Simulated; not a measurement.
# F6KYCs2, BLYP: a self-consistent calculation at fixed positions

Program: an electronic-structure code (development build), plane waves with its own PAW datasets. The cell matches entry 1539460 of the Crystallography Open Database, at 0.998 times its volume per atom.

## Input

Lengths are in Å, energies in eV and positions fractional. Keys for the starting density, mixing and convergence are left out.

```yaml
crystal:
  lattice:
    - [0.0, 4.718661, 4.718661]
    - [4.718661, 0.0, 4.718661]
    - [4.718661, 4.718661, 0.0]
  atoms:
    - { symbol: F, position: [0.775, 0.225, 0.225] }
    - { symbol: F, position: [0.225, 0.775, 0.225] }
    - { symbol: F, position: [0.225, 0.775, 0.775] }
    - { symbol: F, position: [0.775, 0.225, 0.775] }
    - { symbol: F, position: [0.225, 0.225, 0.775] }
    - { symbol: F, position: [0.775, 0.775, 0.225] }
    - { symbol: K, position: [0.5, 0.5, 0.5] }
    - { symbol: "Y", position: [0.0, 0.0, 0.0] }
    - { symbol: Cs, position: [0.25, 0.25, 0.25] }
    - { symbol: Cs, position: [0.75, 0.75, 0.75] }
kpoints:
  mp_grid: { grid: [4, 4, 4], shift: [0.0, 0.0, 0.0] }
magnetization:
  spin_polarized: false
scf:
  occupations: { method: methfessel_paxton, width: 0.0566 }
  lower_state_search: "off"
hamiltonian:
  pseudopotentials: { kind: paw }
  xc: blyp
basis:
  ecutwfc: 420
```

## Result

- Free energy: -21665.8740 eV per cell, -2166.5874 eV per atom (its zero depends on the PAW datasets)
- Energy extrapolated to zero smearing: -21665.8740 eV per cell
- Valence electrons: 80
- k-points at the start of the run: 8
- Spin: not polarised

Electrons near each atom are the smooth valence density's integral over a sphere (radii in Å: F 0.96, K 1.40, Y 1.40, Cs 1.40). The spheres may overlap, only waves up to 11 Å⁻¹ are summed, and the values aren't ionic charges.

| Atom | Electrons |
|---|---|
| F 1 | 6.72 |
| F 2 | 6.72 |
| F 3 | 6.72 |
| F 4 | 6.72 |
| F 5 | 6.72 |
| F 6 | 6.72 |
| K 7 | 7.89 |
| Y 8 | 9.28 |
| Cs 9 | 6.67 |
| Cs 10 | 6.67 |

Long-wave Fourier components of the smooth valence density, as its integral over the cell times exp(-iG·r), in electrons:

| h k l | d, Å | Re | Im |
|---|---|---|---|
| 0 0 1 | 5.449 | 7.24 | 0.00 |
| 0 1 0 | 5.449 | 7.24 | 0.00 |
| 1 0 0 | 5.449 | 7.24 | 0.00 |
| 1 1 1 | 5.449 | 7.24 | 0.00 |
| 0 1 1 | 4.719 | 17.1 | 0.00 |
| 1 0 1 | 4.719 | 17.1 | 0.00 |
| 1 1 0 | 4.719 | 17.1 | 0.00 |
| 0 1 -1 | 3.337 | 8.15 | 0.00 |
| 1 0 -1 | 3.337 | 8.15 | 0.00 |
| 1 1 2 | 3.337 | 8.15 | 0.00 |
| 1 -1 0 | 3.337 | 8.15 | 0.00 |
| 1 2 1 | 3.337 | 8.15 | 0.00 |
| 2 1 1 | 3.337 | 8.15 | 0.00 |
| 0 1 2 | 2.845 | -1.36 | 0.00 |

This state isn't known to be the ground state.
